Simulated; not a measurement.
# Bi2O4CdBe, PBE: a self-consistent calculation at fixed positions

Program: an electronic-structure code (development build), plane waves with its own PAW datasets. The cell is a known structure type with other elements put in, then strained and with its atoms displaced. It was generated, and needn't be a real material.

## Input

Lengths are in Å, energies in eV and positions fractional. Keys for the starting density, mixing and convergence are left out.

```yaml
crystal:
  lattice:
    - [3.613, 0.020591, 0.018632]
    - [0.020591, 3.63647, 0.02598]
    - [0.04413, 0.061534, 8.536669]
  atoms:
    - { symbol: Bi, position: [0.519518, 0.491381, 0.729619] }
    - { symbol: Bi, position: [0.502586, 0.516339, 0.276497] }
    - { symbol: O, position: [0.494098, 0.013584, 0.845095] }
    - { symbol: O, position: [0.01607, 0.477906, 0.850323] }
    - { symbol: O, position: [0.497008, 0.010873, 0.14444] }
    - { symbol: O, position: [0.984804, 0.503147, 0.146534] }
    - { symbol: Cd, position: [0.015247, 0.007028, 0.498956] }
    - { symbol: Be, position: [0.001179, 0.998331, 0.002463] }
kpoints:
  mp_grid: { grid: [5, 5, 2], shift: [0.5, 0.0, 0.0] }
magnetization:
  spin_polarized: false
scf:
  occupations: { method: fermi_dirac }
  lower_state_search: "off"
hamiltonian:
  pseudopotentials: { kind: paw }
  xc: pbe
basis:
  ecutwfc: 420
```

## Result

- Free energy: -35404.8928 eV per cell, -4425.6116 eV per atom (its zero depends on the PAW datasets)
- Energy extrapolated to zero smearing: -35404.8836 eV per cell
- Valence electrons: 76
- k-points at the start of the run: 26
- Spin: not polarised

Electrons near each atom are the smooth valence density's integral over a sphere (radii in Å: Bi 1.40, O 0.95, Cd 1.40, Be 1.31). The spheres may overlap, only waves up to 11 Å⁻¹ are summed, and the values aren't ionic charges.

| Atom | Electrons |
|---|---|
| Bi 1 | 13.24 |
| Bi 2 | 13.09 |
| O 3 | 5.75 |
| O 4 | 5.73 |
| O 5 | 5.68 |
| O 6 | 5.70 |
| Cd 7 | 18.77 |
| Be 8 | 1.32 |

Long-wave Fourier components of the smooth valence density, as its integral over the cell times exp(-iG·r), in electrons:

| h k l | d, Å | Re | Im |
|---|---|---|---|
| 0 0 1 | 8.536 | -7.35 | 0.22 |
| 0 0 2 | 4.268 | -9.16 | 0.67 |
| 0 1 0 | 3.636 | -2.93 | -1.55 |
| 1 0 0 | 3.613 | -3.03 | -0.46 |
| 0 1 1 | 3.362 | -9.17 | -0.25 |
| 1 0 1 | 3.339 | -11.1 | 0.81 |
| 0 1 -1 | 3.328 | -13.1 | -0.20 |
| 1 0 -1 | 3.315 | -10.8 | 1.26 |
| 0 0 3 | 2.845 | -22.6 | -1.73 |
| 0 1 2 | 2.787 | 27.0 | -0.96 |
| 1 0 2 | 2.771 | 27.8 | -2.31 |
| 0 1 -2 | 2.748 | 25.9 | -0.10 |
| 1 0 -2 | 2.744 | 25.4 | -1.80 |
| 1 1 0 | 2.577 | 9.09 | -2.98 |

This state isn't known to be the ground state.
